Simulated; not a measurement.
# Ta2I4O2, a composed functional: a self-consistent calculation at fixed positions

Program: an electronic-structure code (development build), plane waves with its own PAW datasets. The cell is disordered. It was generated, and needn't be a real material.

## Input

Lengths are in Å, energies in eV and positions fractional. Keys for the starting density, mixing and convergence are left out.

```yaml
crystal:
  lattice:
    - [6.664201, 1.727631, -0.923576]
    - [-0.451035, 5.803083, -0.527573]
    - [-1.165566, 0.924383, 6.078159]
  atoms:
    - { symbol: Ta, position: [0.608268, 0.624695, 0.147266] }
    - { symbol: Ta, position: [0.873414, 0.496684, 0.73674] }
    - { symbol: I, position: [0.240499, 0.351265, 0.237722] }
    - { symbol: I, position: [0.422187, 0.238064, 0.795937] }
    - { symbol: I, position: [0.692945, 0.057038, 0.475485] }
    - { symbol: I, position: [0.119176, 0.928672, 0.915983] }
    - { symbol: O, position: [0.062699, 0.149636, 0.505446] }
    - { symbol: O, position: [0.302574, 0.879909, 0.358919] }
kpoints:
  mp_grid: { grid: [3, 3, 3], shift: [0.0, 0.5, 0.5] }
magnetization:
  spin_polarized: false
scf:
  occupations: { method: fermi_dirac }
  lower_state_search: "off"
hamiltonian:
  pseudopotentials: { kind: paw }
  xc:
    exchange: { pbe: { weight: 1.0, kappa: 0.82, mu: 0.2125 } }
    correlation: pbe
basis:
  ecutwfc: 420
```

## Result

- Free energy: -50989.8487 eV per cell, -6373.7311 eV per atom (its zero depends on the PAW datasets)
- Energy extrapolated to zero smearing: -50989.6365 eV per cell
- Valence electrons: 106
- k-points at the start of the run: 14
- Spin: not polarised

Electrons near each atom are the smooth valence density's integral over a sphere (radii in Å: Ta 1.40, I 1.40, O 0.95). The spheres may overlap, only waves up to 11 Å⁻¹ are summed, and the values aren't ionic charges.

| Atom | Electrons |
|---|---|
| Ta 1 | 10.52 |
| Ta 2 | 10.52 |
| I 3 | 14.90 |
| I 4 | 14.96 |
| I 5 | 14.91 |
| I 6 | 14.88 |
| O 7 | 5.30 |
| O 8 | 5.26 |

Long-wave Fourier components of the smooth valence density, as the integral over the cell of the density times exp(-iG·r), in electrons:

| h k l | d, Å | Re | Im |
|---|---|---|---|
| 1 0 0 | 6.532 | -4.05 | -11.1 |
| 0 0 1 | 5.972 | -0.35 | 2.41 |
| 0 1 0 | 5.694 | 8.60 | -18.2 |
| 1 0 -1 | 5.228 | 7.92 | -23.1 |
| 1 1 0 | 4.833 | -7.57 | 1.79 |
| 0 1 1 | 4.419 | -4.20 | 16.4 |
| 1 1 -1 | 3.964 | 9.38 | -10.1 |
| 1 -1 0 | 3.900 | 12.8 | -10.2 |
| 1 0 1 | 3.882 | -5.13 | -6.99 |
| 0 1 -1 | 3.876 | -16.4 | 4.21 |
| 1 -1 -1 | 3.747 | -11.9 | -11.5 |
| 1 1 1 | 3.579 | 2.02 | -5.70 |
| 2 0 -1 | 3.297 | 25.4 | -22.8 |
| 2 0 0 | 3.266 | -11.1 | -10.4 |

This state isn't known to be the ground state.
